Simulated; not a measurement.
# In2Sb4Se8Cl2, PBEsol: a self-consistent calculation at fixed positions

Program: an electronic-structure code (development build), plane waves with its own PAW datasets. The cell is a known structure type with other elements put in, at an estimated volume. It was generated, and needn't be a real material.

## Input

Lengths are in Å, energies in eV and positions fractional. Keys for the starting density, mixing and convergence are left out.

```yaml
crystal:
  lattice:
    - [0.0, 3.949954, 0.0]
    - [10.191229, -1.974977, 0.0]
    - [-4.708135, 1.974977, -10.421643]
  atoms:
    - { symbol: In, position: [0.16236, 0.88522, 0.5605] }
    - { symbol: In, position: [0.83764, 0.11478, 0.4395] }
    - { symbol: Sb, position: [0.45245, 0.68286, 0.77796] }
    - { symbol: Sb, position: [0.54755, 0.31714, 0.22204] }
    - { symbol: Sb, position: [0.79851, 0.69173, 0.09471] }
    - { symbol: Sb, position: [0.20149, 0.30827, 0.90529] }
    - { symbol: Se, position: [0.18214, 0.49788, 0.1336] }
    - { symbol: Se, position: [0.81786, 0.50212, 0.8664] }
    - { symbol: Se, position: [0.40261, 0.82457, 0.01935] }
    - { symbol: Se, position: [0.59739, 0.17543, 0.98065] }
    - { symbol: Se, position: [0.03729, 0.85728, 0.7827] }
    - { symbol: Se, position: [0.96271, 0.14272, 0.2173] }
    - { symbol: Cl, position: [0.60543, 0.68056, 0.4697] }
    - { symbol: Cl, position: [0.39457, 0.31944, 0.5303] }
    - { symbol: Se, position: [0.28816, 0.92494, 0.34862] }
    - { symbol: Se, position: [0.71184, 0.07506, 0.65138] }
kpoints:
  mp_grid: { grid: [5, 2, 2], shift: [0.5, 0.0, 0.5] }
magnetization:
  spin_polarized: false
scf:
  occupations: { method: fermi_dirac, width: 0.1343 }
  lower_state_search: "off"
hamiltonian:
  pseudopotentials: { kind: paw }
  xc: pbesol
basis:
  ecutwfc: 420
```

## Result

- Free energy: -82205.2743 eV per cell, -5137.8296 eV per atom (its zero depends on the PAW datasets)
- Energy extrapolated to zero smearing: -82205.2705 eV per cell
- Valence electrons: 228
- k-points at the start of the run: 10
- Spin: not polarised

Electrons near each atom are the smooth valence density's integral over a sphere (radii in Å: In 1.40, Sb 1.40, Se 1.40, Cl 1.28). The spheres may overlap, only waves up to 11 Å⁻¹ are summed, and the values aren't ionic charges.

| Atom | Electrons |
|---|---|
| In 1 | 11.45 |
| In 2 | 11.45 |
| Sb 3 | 13.04 |
| Sb 4 | 13.04 |
| Sb 5 | 13.00 |
| Sb 6 | 13.00 |
| Se 7 | 15.03 |
| Se 8 | 15.03 |
| Se 9 | 15.04 |
| Se 10 | 15.04 |
| Se 11 | 15.04 |
| Se 12 | 15.04 |
| Cl 13 | 6.15 |
| Cl 14 | 6.15 |
| Se 15 | 15.06 |
| Se 16 | 15.06 |

Long-wave Fourier components of the smooth valence density, as its integral over the cell times exp(-iG·r), in electrons:

| h k l | d, Å | Re | Im |
|---|---|---|---|
| 0 0 1 | 10.422 | 32.1 | 0.00 |
| 0 1 0 | 9.287 | 20.7 | 0.00 |
| 0 1 -1 | 9.019 | -17.1 | 0.00 |
| 0 1 1 | 5.841 | -58.0 | 0.00 |
| 0 1 -2 | 5.643 | 0.17 | 0.00 |
| 0 0 2 | 5.211 | 1.37 | 0.00 |
| 0 2 -1 | 5.092 | -16.0 | 0.00 |
| 0 2 0 | 4.644 | -15.8 | 0.00 |
| 0 2 -2 | 4.510 | 2.58 | 0.00 |
| 0 1 2 | 3.909 | 6.85 | 0.00 |
| 1 0 0 | 3.858 | -3.45 | 0.00 |
| 1 -1 1 | 3.858 | -3.45 | 0.00 |
| 0 1 -3 | 3.809 | -9.29 | 0.00 |
| 1 0 1 | 3.742 | -13.3 | 0.00 |

This state isn't known to be the ground state.
